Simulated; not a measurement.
# Mo2Cl6, PBE: a self-consistent calculation at fixed positions

Program: an electronic-structure code (development build), plane waves with its own PAW datasets. The cell is strained, with displaced atoms. It was generated, and needn't be a real material. It carries a charge of +1 e.

## Input

Lengths are in Å, energies in eV and positions fractional. Keys for the starting density, mixing and convergence are left out.

```yaml
crystal:
  lattice:
    - [2.99862, 4.823825, 0.007868]
    - [3.033357, -4.845541, -0.023092]
    - [4.105323, -0.033751, -5.933126]
  atoms:
    - { symbol: Mo, position: [0.137666, 0.855212, 0.011415] }
    - { symbol: Mo, position: [0.854043, 0.142644, 0.011987] }
    - { symbol: Cl, position: [0.664662, 0.323107, 0.77006] }
    - { symbol: Cl, position: [0.65699, 0.316631, 0.238673] }
    - { symbol: Cl, position: [0.317373, 0.680086, 0.215951] }
    - { symbol: Cl, position: [0.334082, 0.678619, 0.775558] }
    - { symbol: Cl, position: [0.971865, 0.985417, 0.7319] }
    - { symbol: Cl, position: [0.966879, 0.992323, 0.278064] }
kpoints:
  mp_grid: { grid: [4, 4, 3], shift: [0.0, 0.0, 0.5] }
magnetization:
  spin_polarized: false
scf:
  occupations: { method: fermi_dirac }
  lower_state_search: "off"
hamiltonian:
  pseudopotentials: { kind: paw }
  xc: pbe
total_charge: 1
basis:
  ecutwfc: 420
```

## Result

- Free energy: -16401.9013 eV per cell, -2050.2377 eV per atom (its zero depends on the PAW datasets)
- Energy extrapolated to zero smearing: -16401.8120 eV per cell
- Valence electrons: 69
- k-points at the start of the run: 26
- Spin: not polarised

Electrons near each atom are the smooth valence density's integral over a sphere (radii in Å: Mo 1.40, Cl 1.28). The spheres may overlap, only waves up to 11 Å⁻¹ are summed, and the values aren't ionic charges.

| Atom | Electrons |
|---|---|
| Mo 1 | 12.53 |
| Mo 2 | 12.53 |
| Cl 3 | 6.18 |
| Cl 4 | 6.19 |
| Cl 5 | 6.28 |
| Cl 6 | 6.17 |
| Cl 7 | 6.15 |
| Cl 8 | 6.28 |

Long-wave Fourier components of the smooth valence density, as the integral over the cell of the density times exp(-iG·r), in electrons:

| h k l | d, Å | Re | Im |
|---|---|---|---|
| 0 0 1 | 5.923 | 24.8 | -1.56 |
| 0 1 1 | 4.955 | 10.1 | -0.31 |
| 1 0 1 | 4.917 | 10.4 | -1.99 |
| 1 -1 0 | 4.835 | -6.31 | 0.68 |
| 0 1 0 | 4.411 | 14.0 | 0.73 |
| 1 0 0 | 4.403 | 12.6 | 1.82 |
| 1 -1 -1 | 3.757 | -6.57 | -0.46 |
| 1 -1 1 | 3.733 | -6.61 | 1.10 |
| 0 1 2 | 3.389 | 9.94 | -1.23 |
| 1 0 2 | 3.368 | 9.64 | -2.55 |
| 1 1 1 | 2.965 | 16.7 | -0.77 |
| 0 0 2 | 2.961 | -4.44 | -1.83 |
| 1 0 -1 | 2.901 | 7.47 | 0.38 |
| 0 1 -1 | 2.898 | 7.63 | 1.39 |

This state isn't known to be the ground state.
